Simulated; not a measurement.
# Se, BLYP: a self-consistent calculation at fixed positions

Program: an electronic-structure code (development build), plane waves with its own PAW datasets. The system is an isolated atom, molecule or cluster in a periodic box.

## Input

Lengths are in Å, energies in eV and positions fractional. Keys for the starting density, mixing and convergence are left out.

```yaml
crystal:
  lattice:
    - [10.052768, 0.0, 0.0]
    - [0.0, 8.700536, 0.0]
    - [0.0, 0.0, 8.327829]
  atoms:
    - { symbol: Se, position: [0.745111, 0.161659, 0.332494] }
kpoints:
  mp_grid: { grid: [1, 1, 1], shift: [0.0, 0.0, 0.0] }
magnetization:
  spin_polarized: false
scf:
  occupations: { method: fermi_dirac }
  lower_state_search: "off"
hamiltonian:
  pseudopotentials: { kind: paw }
  xc: blyp
basis:
  ecutwfc: 420
```

## Result

- Free energy: -5477.5510 eV per cell, -5477.5510 eV per atom (its zero depends on the PAW datasets)
- Energy extrapolated to zero smearing: -5477.3600 eV per cell
- Valence electrons: 16
- k-points at the start of the run: 1
- Spin: not polarised

Electrons near each atom are the smooth valence density's integral over a sphere (radii in Å: Se 1.40). The spheres may overlap, only waves up to 11 Å⁻¹ are summed, and the values aren't ionic charges.

| Atom | Electrons |
|---|---|
| Se 1 | 14.44 |

Long-wave Fourier components of the smooth valence density, as its integral over the cell times exp(-iG·r), in electrons:

| h k l | d, Å | Re | Im |
|---|---|---|---|
| 1 0 0 | 10.053 | -0.47 | 15.3 |
| 0 1 0 | 8.700 | 7.96 | -12.8 |
| 0 0 1 | 8.328 | -7.44 | -13.0 |
| 1 1 0 | 6.579 | 12.1 | 8.01 |
| 1 -1 0 | 6.579 | -12.5 | 7.26 |
| 1 0 1 | 6.413 | 12.7 | -6.76 |
| 1 0 -1 | 6.413 | -12.3 | -7.53 |
| 0 1 1 | 6.016 | -14.2 | -0.52 |
| 0 1 -1 | 6.016 | 6.79 | 12.5 |
| 1 1 1 | 5.162 | 0.92 | -13.7 |
| 1 1 -1 | 5.162 | -12.2 | 6.16 |
| 1 -1 1 | 5.162 | 11.8 | 6.90 |
| 1 -1 -1 | 5.162 | -0.08 | -13.7 |
| 2 0 0 | 5.026 | -13.6 | -0.83 |

This state isn't known to be the ground state.
